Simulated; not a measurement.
# O3IrNd, r2SCAN: a self-consistent calculation at fixed positions

Program: an electronic-structure code (development build), plane waves with its own PAW datasets. The cell is a known structure type with other elements put in, at an estimated volume. It was generated, and needn't be a real material.

## Input

Lengths are in Å, energies in eV and positions fractional. Keys for the starting density, mixing and convergence are left out.

```yaml
crystal:
  lattice:
    - [3.807456, 0.0, 0.0]
    - [0.0, 3.807456, 0.0]
    - [0.0, 0.0, 3.807456]
  atoms:
    - { symbol: O, position: [0.5, 0.5, 0.0] }
    - { symbol: O, position: [0.0, 0.5, 0.5] }
    - { symbol: O, position: [0.5, 0.0, 0.5] }
    - { symbol: Ir, position: [0.5, 0.5, 0.5] }
    - { symbol: Nd, position: [0.0, 0.0, 0.0] }
kpoints:
  mp_grid: { grid: [5, 5, 5], shift: [0.5, 0.5, 0.5] }
magnetization:
  spin_polarized: false
scf:
  occupations: { method: fermi_dirac }
  lower_state_search: standard
hamiltonian:
  pseudopotentials: { kind: paw }
  xc: r2scan
basis:
  ecutwfc: 500
```

## Result

- Free energy: -20997.5796 eV per cell, -4199.5159 eV per atom (its zero depends on the PAW datasets)
- Energy extrapolated to zero smearing: -20997.3826 eV per cell
- Valence electrons: 49
- k-points at the start of the run: 63 (the crystal's symmetry wasn't imposed)
- Spin: not polarised

Electrons near each atom are the smooth valence density's integral over a sphere (radii in Å: O 0.95, Ir 1.40, Nd 1.40). The spheres may overlap, only waves up to 11 Å⁻¹ are summed, and the values aren't ionic charges.

| Atom | Electrons |
|---|---|
| O 1 | 5.92 |
| O 2 | 5.92 |
| O 3 | 5.92 |
| Ir 4 | 17.44 |
| Nd 5 | 11.48 |

Long-wave Fourier components of the smooth valence density, as its integral over the cell times exp(-iG·r), in electrons:

| h k l | d, Å | Re | Im |
|---|---|---|---|
| 0 0 1 | 3.808 | -8.51 | 0.00 |
| 0 1 0 | 3.808 | -8.51 | 0.00 |
| 1 0 0 | 3.808 | -8.51 | 0.00 |
| 0 1 1 | 2.692 | 10.3 | 0.00 |
| 0 1 -1 | 2.692 | 10.3 | 0.00 |
| 1 0 1 | 2.692 | 10.3 | 0.00 |
| 1 0 -1 | 2.692 | 10.3 | 0.00 |
| 1 1 0 | 2.692 | 10.3 | 0.00 |
| 1 -1 0 | 2.692 | 10.3 | 0.00 |
| 1 1 1 | 2.198 | 7.54 | 0.00 |
| 1 1 -1 | 2.198 | 7.53 | 0.00 |
| 1 -1 1 | 2.198 | 7.53 | 0.00 |
| 1 -1 -1 | 2.198 | 7.53 | 0.00 |
| 0 0 2 | 1.904 | 16.5 | 0.00 |

This state isn't known to be the ground state.
